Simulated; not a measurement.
# CdV3CuNiSb2, PBE: a self-consistent calculation at fixed positions

Program: an electronic-structure code (development build), plane waves with its own PAW datasets. The cell is a stack of two films. It was generated, and needn't be a real material.

## Input

Lengths are in Å, energies in eV and positions fractional. Keys for the starting density, mixing and convergence are left out.

```yaml
crystal:
  lattice:
    - [4.527592, 0.032537, -0.139432]
    - [0.03647, 5.058569, 0.149016]
    - [-0.277852, 0.264926, 8.809274]
  atoms:
    - { symbol: Cd, position: [0.474446, 0.604029, 0.141487] }
    - { symbol: V, position: [0.964404, 0.608441, 0.437276] }
    - { symbol: V, position: [0.454815, 0.051485, 0.45771] }
    - { symbol: V, position: [0.924061, 0.052514, 0.139778] }
    - { symbol: Cu, position: [0.300121, 0.373733, 0.781861] }
    - { symbol: Ni, position: [0.384672, 0.894816, 0.78549] }
    - { symbol: Sb, position: [0.893817, 0.711382, 0.91209] }
    - { symbol: Sb, position: [0.870248, 0.092438, 0.665376] }
kpoints:
  mp_grid: { grid: [4, 4, 2], shift: [0.0, 0.5, 0.5] }
magnetization:
  spin_polarized: false
scf:
  occupations: { method: methfessel_paxton, width: 0.1119 }
  lower_state_search: "off"
hamiltonian:
  pseudopotentials: { kind: paw }
  xc: pbe
basis:
  ecutwfc: 420
```

## Result

- Free energy: -42416.1466 eV per cell, -5302.0183 eV per atom (its zero depends on the PAW datasets)
- Energy extrapolated to zero smearing: -42416.1480 eV per cell
- Valence electrons: 126
- k-points at the start of the run: 16
- Spin: not polarised

Electrons near each atom are the smooth valence density's integral over a sphere (radii in Å: Cd 1.40, V 1.40, Cu 1.40, Ni 1.38, Sb 1.40). The spheres may overlap, only waves up to 11 Å⁻¹ are summed, and the values aren't ionic charges.

| Atom | Electrons |
|---|---|
| Cd 1 | 18.60 |
| V 2 | 11.46 |
| V 3 | 11.63 |
| V 4 | 11.54 |
| Cu 5 | 18.30 |
| Ni 6 | 17.55 |
| Sb 7 | 13.17 |
| Sb 8 | 13.22 |

Long-wave Fourier components of the smooth valence density, as its integral over the cell times exp(-iG·r), in electrons:

| h k l | d, Å | Re | Im |
|---|---|---|---|
| 0 0 1 | 8.785 | 8.94 | 22.2 |
| 0 1 0 | 5.051 | 6.53 | 13.2 |
| 1 0 0 | 4.521 | -7.04 | -9.28 |
| 0 1 1 | 4.497 | -2.15 | 24.3 |
| 0 0 2 | 4.392 | -19.0 | -0.13 |
| 0 1 -1 | 4.269 | -19.2 | 3.14 |
| 1 0 -1 | 4.127 | -20.3 | -0.68 |
| 1 0 1 | 3.920 | 12.3 | -2.82 |
| 0 1 2 | 3.418 | -11.5 | 3.06 |
| 1 1 0 | 3.398 | -3.24 | 6.58 |
| 1 -1 0 | 3.340 | 8.32 | 11.4 |
| 1 0 -2 | 3.254 | 2.20 | 17.4 |
| 0 1 -2 | 3.220 | 7.04 | 14.8 |
| 1 -1 -1 | 3.216 | 24.1 | 15.9 |

This state isn't known to be the ground state.
